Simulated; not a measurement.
# Ta4Sb4Se4, r2SCAN: a self-consistent calculation at fixed positions

Program: an electronic-structure code (development build), plane waves with its own PAW datasets. The cell is a known structure type with other elements put in, at an estimated volume. It was generated, and needn't be a real material.

## Input

Lengths are in Å, energies in eV and positions fractional. Keys for the starting density, mixing and convergence are left out.

```yaml
crystal:
  lattice:
    - [6.47764, 0.0, 0.0]
    - [0.0, 6.47764, 0.0]
    - [0.0, 0.0, 6.47764]
  atoms:
    - { symbol: Ta, position: [0.9939, 0.9939, 0.9939] }
    - { symbol: Ta, position: [0.5061, 0.0061, 0.4939] }
    - { symbol: Ta, position: [0.4939, 0.5061, 0.0061] }
    - { symbol: Ta, position: [0.0061, 0.4939, 0.5061] }
    - { symbol: Sb, position: [0.61403, 0.61403, 0.61403] }
    - { symbol: Sb, position: [0.88597, 0.38597, 0.11403] }
    - { symbol: Sb, position: [0.11403, 0.88597, 0.38597] }
    - { symbol: Sb, position: [0.38597, 0.11403, 0.88597] }
    - { symbol: Se, position: [0.3838, 0.3838, 0.3838] }
    - { symbol: Se, position: [0.1162, 0.6162, 0.8838] }
    - { symbol: Se, position: [0.8838, 0.1162, 0.6162] }
    - { symbol: Se, position: [0.6162, 0.8838, 0.1162] }
kpoints:
  mp_grid: { grid: [3, 3, 3], shift: [0.0, 0.0, 0.0] }
magnetization:
  spin_polarized: false
scf:
  occupations: { method: fermi_dirac }
  lower_state_search: "off"
hamiltonian:
  pseudopotentials: { kind: paw }
  xc: r2scan
basis:
  ecutwfc: 500
```

## Result

- Free energy: -87684.3762 eV per cell, -7307.0313 eV per atom (its zero depends on the PAW datasets)
- Energy extrapolated to zero smearing: -87684.1517 eV per cell
- Valence electrons: 176
- k-points at the start of the run: 4
- Spin: not polarised

Electrons near each atom are the smooth valence density's integral over a sphere (radii in Å: Ta 1.40, Sb 1.40, Se 1.40). The spheres may overlap, only waves up to 11 Å⁻¹ are summed, and the values aren't ionic charges.

| Atom | Electrons |
|---|---|
| Ta 1 | 11.15 |
| Ta 2 | 11.15 |
| Ta 3 | 11.15 |
| Ta 4 | 11.15 |
| Sb 5 | 13.38 |
| Sb 6 | 13.38 |
| Sb 7 | 13.38 |
| Sb 8 | 13.38 |
| Se 9 | 15.26 |
| Se 10 | 15.26 |
| Se 11 | 15.26 |
| Se 12 | 15.26 |

Long-wave Fourier components of the smooth valence density, as its integral over the cell times exp(-iG·r), in electrons:

| h k l | d, Å | Re | Im |
|---|---|---|---|
| 0 1 1 | 4.580 | 0.00 | 4.68 |
| 0 1 -1 | 4.580 | 0.00 | 4.68 |
| 1 0 1 | 4.580 | 0.00 | 4.68 |
| 1 0 -1 | 4.580 | 0.00 | -4.68 |
| 1 1 0 | 4.580 | 0.00 | 4.68 |
| 1 -1 0 | 4.580 | 0.00 | 4.68 |
| 1 1 1 | 3.740 | -5.70 | 2.85 |
| 1 1 -1 | 3.740 | -5.70 | -2.85 |
| 1 -1 1 | 3.740 | -5.70 | -2.85 |
| 1 -1 -1 | 3.740 | -5.70 | 2.85 |
| 0 0 2 | 3.239 | 38.5 | 0.00 |
| 0 2 0 | 3.239 | 38.5 | 0.00 |
| 2 0 0 | 3.239 | 38.5 | 0.00 |
| 0 1 2 | 2.897 | 0.00 | -4.03 |

This state isn't known to be the ground state.
